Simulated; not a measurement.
# As2Cd2Ca, PBE: a self-consistent calculation at fixed positions

Program: an electronic-structure code (development build), plane waves with its own PAW datasets. The cell is a crystal's, with a point defect. It was generated, and needn't be a real material.

## Input

Lengths are in Å, energies in eV and positions fractional. Keys for the starting density, mixing and convergence are left out.

```yaml
crystal:
  lattice:
    - [4.39979, -0.06639, -0.019246]
    - [-2.257391, 3.692293, 0.012708]
    - [-0.031487, 0.005828, 7.142402]
  atoms:
    - { symbol: As, position: [0.367153, 0.678056, 0.242082] }
    - { symbol: Cd, position: [0.721329, 0.324964, 0.777504] }
    - { symbol: Cd, position: [0.284184, 0.633831, 0.634214] }
    - { symbol: As, position: [0.687892, 0.359291, 0.372824] }
    - { symbol: Ca, position: [0.016487, 0.99065, 0.996396] }
kpoints:
  mp_grid: { grid: [5, 5, 3], shift: [0.5, 0.5, 0.5] }
magnetization:
  spin_polarized: false
scf:
  occupations: { method: fermi_dirac }
  lower_state_search: "off"
hamiltonian:
  pseudopotentials: { kind: paw }
  xc: pbe
basis:
  ecutwfc: 420
```

## Result

- Free energy: -28037.4558 eV per cell, -5607.4912 eV per atom (its zero depends on the PAW datasets)
- Energy extrapolated to zero smearing: -28037.4217 eV per cell
- Valence electrons: 80
- k-points at the start of the run: 38
- Spin: not polarised

Electrons near each atom are the smooth valence density's integral over a sphere (radii in Å: As 1.40, Cd 1.40, Ca 1.40). The spheres may overlap, only waves up to 11 Å⁻¹ are summed, and the values aren't ionic charges.

| Atom | Electrons |
|---|---|
| As 1 | 14.04 |
| Cd 2 | 19.08 |
| Cd 3 | 18.96 |
| As 4 | 13.90 |
| Ca 5 | 8.51 |

Long-wave Fourier components of the smooth valence density, as its integral over the cell times exp(-iG·r), in electrons:

| h k l | d, Å | Re | Im |
|---|---|---|---|
| 0 0 1 | 7.142 | -9.26 | 8.51 |
| 1 -1 0 | 3.822 | -24.5 | 2.65 |
| 1 0 0 | 3.719 | -11.4 | 1.49 |
| 0 1 0 | 3.658 | -22.5 | -0.37 |
| 0 0 2 | 3.571 | -20.8 | 0.56 |
| 1 -1 -1 | 3.381 | 9.89 | 6.69 |
| 1 -1 1 | 3.358 | 16.0 | -13.0 |
| 1 0 -1 | 3.308 | 14.2 | -1.58 |
| 1 0 1 | 3.290 | 5.74 | 9.25 |
| 0 1 1 | 3.258 | 23.7 | -6.54 |
| 0 1 -1 | 3.254 | 7.29 | 1.16 |
| 1 -1 -2 | 2.620 | -2.82 | -3.27 |
| 1 -1 2 | 2.598 | 39.1 | -3.17 |
| 1 0 -2 | 2.584 | 37.8 | -3.00 |

This state isn't known to be the ground state.
